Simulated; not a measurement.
# OMn, PBE: a self-consistent calculation at fixed positions

Program: an electronic-structure code (development build), plane waves with its own PAW datasets. The system is an isolated atom, molecule or cluster in a periodic box.

## Input

Lengths are in Å, energies in eV and positions fractional. Keys for the starting density, mixing and convergence are left out.

```yaml
crystal:
  lattice:
    - [5.851923, 0.0, 0.0]
    - [0.0, 6.645766, 0.0]
    - [0.0, 0.0, 9.964158]
  atoms:
    - { symbol: O, position: [0.165696, 0.178043, 0.235462] }
    - { symbol: Mn, position: [0.069407, 0.15514, 0.428406] }
kpoints:
  mp_grid: { grid: [1, 1, 1], shift: [0.0, 0.0, 0.0] }
magnetization:
  spin_polarized: false
scf:
  occupations: { method: fermi_dirac }
  lower_state_search: "off"
hamiltonian:
  pseudopotentials: { kind: paw }
  xc: pbe
basis:
  ecutwfc: 420
```

## Result

- Free energy: -4457.7138 eV per cell, -2228.8569 eV per atom (its zero depends on the PAW datasets)
- Energy extrapolated to zero smearing: -4457.4328 eV per cell
- Valence electrons: 21
- k-points at the start of the run: 1
- Spin: not polarised

Electrons near each atom are the smooth valence density's integral over a sphere (radii in Å: O 0.95, Mn 1.40). The spheres may overlap, only waves up to 11 Å⁻¹ are summed, and the values aren't ionic charges.

| Atom | Electrons |
|---|---|
| O 1 | 5.28 |
| Mn 2 | 13.83 |

Long-wave Fourier components of the smooth valence density, as its integral over the cell times exp(-iG·r), in electrons:

| h k l | d, Å | Re | Im |
|---|---|---|---|
| 0 0 1 | 9.964 | -12.1 | -12.4 |
| 0 1 0 | 6.646 | 10.0 | -16.3 |
| 1 0 0 | 5.852 | 14.7 | -10.5 |
| 0 1 1 | 5.529 | -16.1 | 3.49 |
| 0 1 -1 | 5.529 | 3.52 | 14.8 |
| 1 0 1 | 5.046 | -17.1 | -3.42 |
| 1 0 -1 | 5.046 | -2.89 | 12.3 |
| 0 0 2 | 4.982 | 2.37 | 9.13 |
| 1 1 0 | 4.392 | -1.08 | -16.4 |
| 1 -1 0 | 4.392 | 15.7 | 6.58 |
| 1 1 1 | 4.019 | -11.2 | 12.0 |
| 1 1 -1 | 4.019 | 7.52 | 8.10 |
| 1 -1 1 | 4.019 | -5.57 | -14.9 |
| 1 -1 -1 | 4.019 | -11.7 | 4.19 |

This state isn't known to be the ground state.
